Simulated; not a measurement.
# Br2Zr2, a composed functional: a self-consistent calculation at fixed positions

Program: an electronic-structure code (development build), plane waves with its own PAW datasets. The cell is a known structure type with other elements put in, at an estimated volume. It was generated, and needn't be a real material.

## Input

Lengths are in Å, energies in eV and positions fractional. Keys for the starting density, mixing and convergence are left out.

```yaml
crystal:
  lattice:
    - [1.75901, 3.046688, 0.0]
    - [-1.75901, 3.046688, 0.0]
    - [0.0, -2.031125, 9.168176]
  atoms:
    - { symbol: Br, position: [0.3708, 0.3708, 0.1124] }
    - { symbol: Br, position: [0.6292, 0.6292, 0.8876] }
    - { symbol: Zr, position: [0.1276, 0.1276, 0.3828] }
    - { symbol: Zr, position: [0.8724, 0.8724, 0.6172] }
kpoints:
  mp_grid: { grid: [4, 4, 1], shift: [0, 0, 0] }
magnetization:
  spin_polarized: false
scf:
  occupations: { method: fermi_dirac }
hamiltonian:
  pseudopotentials: { kind: paw }
  xc: { preset: r2scan0, exx: 0.161 }
basis:
  ecutwfc: 500
```

## Result

The hybrid ran on the mesh above. Its free energy and density were then corrected to a 6×6×2 mesh, by adding the change that an r2SCAN run showed between the two meshes.

- Free energy: -13975.9417 eV per cell, -3493.9854 eV per atom (its zero depends on the PAW datasets)
- Valence electrons: 38
- k-points at the start of the run: 7
- Spin: not polarised

Electrons near each atom are the smooth valence density's integral over a sphere (radii in Å: Br 1.40, Zr 1.40). The spheres may overlap, only waves up to 11 Å⁻¹ are summed, and the values aren't ionic charges.

| Atom | Electrons |
|---|---|
| Br 1 | 6.09 |
| Br 2 | 6.09 |
| Zr 3 | 9.81 |
| Zr 4 | 9.81 |

Long-wave Fourier components of the smooth valence density, as its integral over the cell times exp(-iG·r), in electrons:

| h k l | d, Å | Re | Im |
|---|---|---|---|
| 0 0 1 | 9.168 | -6.48 | 0.00 |
| 0 0 2 | 4.584 | 3.44 | 0.00 |
| 0 0 3 | 3.056 | 3.45 | 0.00 |
| 0 1 0 | 3.028 | 4.16 | 0.00 |
| 1 0 0 | 3.028 | 4.16 | 0.00 |
| 1 1 -1 | 3.028 | 4.16 | 0.00 |
| 0 1 -1 | 2.975 | -0.73 | 0.00 |
| 1 0 -1 | 2.975 | -0.73 | 0.00 |
| 1 1 0 | 2.975 | -0.72 | 0.00 |
| 0 1 1 | 2.785 | -15.4 | 0.00 |
| 1 0 1 | 2.785 | -15.4 | 0.00 |
| 1 1 -2 | 2.785 | -15.4 | 0.00 |
| 0 1 -2 | 2.665 | -3.59 | 0.00 |
| 1 0 -2 | 2.665 | -3.59 | 0.00 |

This state isn't known to be the ground state.
